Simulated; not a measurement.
# Si2Al4O8, a composed functional: a self-consistent calculation at fixed positions

Program: an electronic-structure code (development build), plane waves with its own PAW datasets. The cell is a known structure type with other elements put in, at an estimated volume. It was generated, and needn't be a real material.

## Input

Lengths are in Å, energies in eV and positions fractional. Keys for the starting density, mixing and convergence are left out.

```yaml
crystal:
  lattice:
    - [0.0, 4.062853, 4.062853]
    - [4.062853, 0.0, 4.062853]
    - [4.062853, 4.062853, 0.0]
  atoms:
    - { symbol: Si, position: [0.0, 0.0, 0.0] }
    - { symbol: Si, position: [0.25, 0.25, 0.25] }
    - { symbol: Al, position: [0.625, 0.625, 0.625] }
    - { symbol: Al, position: [0.125, 0.625, 0.625] }
    - { symbol: Al, position: [0.625, 0.625, 0.125] }
    - { symbol: Al, position: [0.625, 0.125, 0.625] }
    - { symbol: O, position: [0.375, 0.375, 0.375] }
    - { symbol: O, position: [0.375, 0.875, 0.875] }
    - { symbol: O, position: [0.375, 0.375, 0.875] }
    - { symbol: O, position: [0.875, 0.375, 0.875] }
    - { symbol: O, position: [0.875, 0.375, 0.375] }
    - { symbol: O, position: [0.875, 0.875, 0.875] }
    - { symbol: O, position: [0.375, 0.875, 0.375] }
    - { symbol: O, position: [0.875, 0.875, 0.375] }
kpoints:
  mp_grid: { grid: [4, 4, 4], shift: [0.0, 0.0, 0.0] }
magnetization:
  spin_polarized: false
scf:
  occupations: { method: fermi_dirac, width: 0.013 }
  lower_state_search: "off"
hamiltonian:
  pseudopotentials: { kind: paw }
  xc:
    exchange: { pbe: { weight: 1.0, kappa: 0.657, mu: 0.2319 } }
    correlation: lda
basis:
  ecutwfc: 420
```

## Result

- Free energy: -8115.3890 eV per cell, -579.6706 eV per atom (its zero depends on the PAW datasets)
- Energy extrapolated to zero smearing: -8115.3860 eV per cell
- Valence electrons: 68
- k-points at the start of the run: 8
- Spin: not polarised

Electrons near each atom are the smooth valence density's integral over a sphere (radii in Å: Si 1.40, Al 1.40, O 0.95). The spheres may overlap, only waves up to 11 Å⁻¹ are summed, and the values aren't ionic charges.

| Atom | Electrons |
|---|---|
| Si 1 | 5.41 |
| Si 2 | 5.41 |
| Al 3 | 2.90 |
| Al 4 | 2.90 |
| Al 5 | 2.90 |
| Al 6 | 2.90 |
| O 7 | 5.88 |
| O 8 | 5.88 |
| O 9 | 5.88 |
| O 10 | 5.88 |
| O 11 | 5.88 |
| O 12 | 5.88 |
| O 13 | 5.88 |
| O 14 | 5.88 |

Long-wave Fourier components of the smooth valence density, as its integral over the cell times exp(-iG·r), in electrons:

| h k l | d, Å | Re | Im |
|---|---|---|---|
| 0 0 1 | 4.691 | 0.16 | -0.16 |
| 0 1 0 | 4.691 | 0.16 | -0.16 |
| 1 0 0 | 4.691 | 0.16 | -0.16 |
| 1 1 1 | 4.691 | 0.16 | 0.16 |
| 0 1 -1 | 2.873 | 1.91 | 0.00 |
| 1 0 -1 | 2.873 | 1.91 | 0.00 |
| 1 1 2 | 2.873 | 1.91 | 0.00 |
| 1 2 1 | 2.873 | 1.91 | 0.00 |
| 1 -1 0 | 2.873 | 1.91 | 0.00 |
| 2 1 1 | 2.873 | 1.91 | 0.00 |
| 0 1 2 | 2.450 | 0.59 | 0.59 |
| 0 2 1 | 2.450 | 0.59 | 0.59 |
| 1 0 2 | 2.450 | 0.59 | 0.59 |
| 1 1 -1 | 2.450 | 0.59 | -0.59 |

This state isn't known to be the ground state.
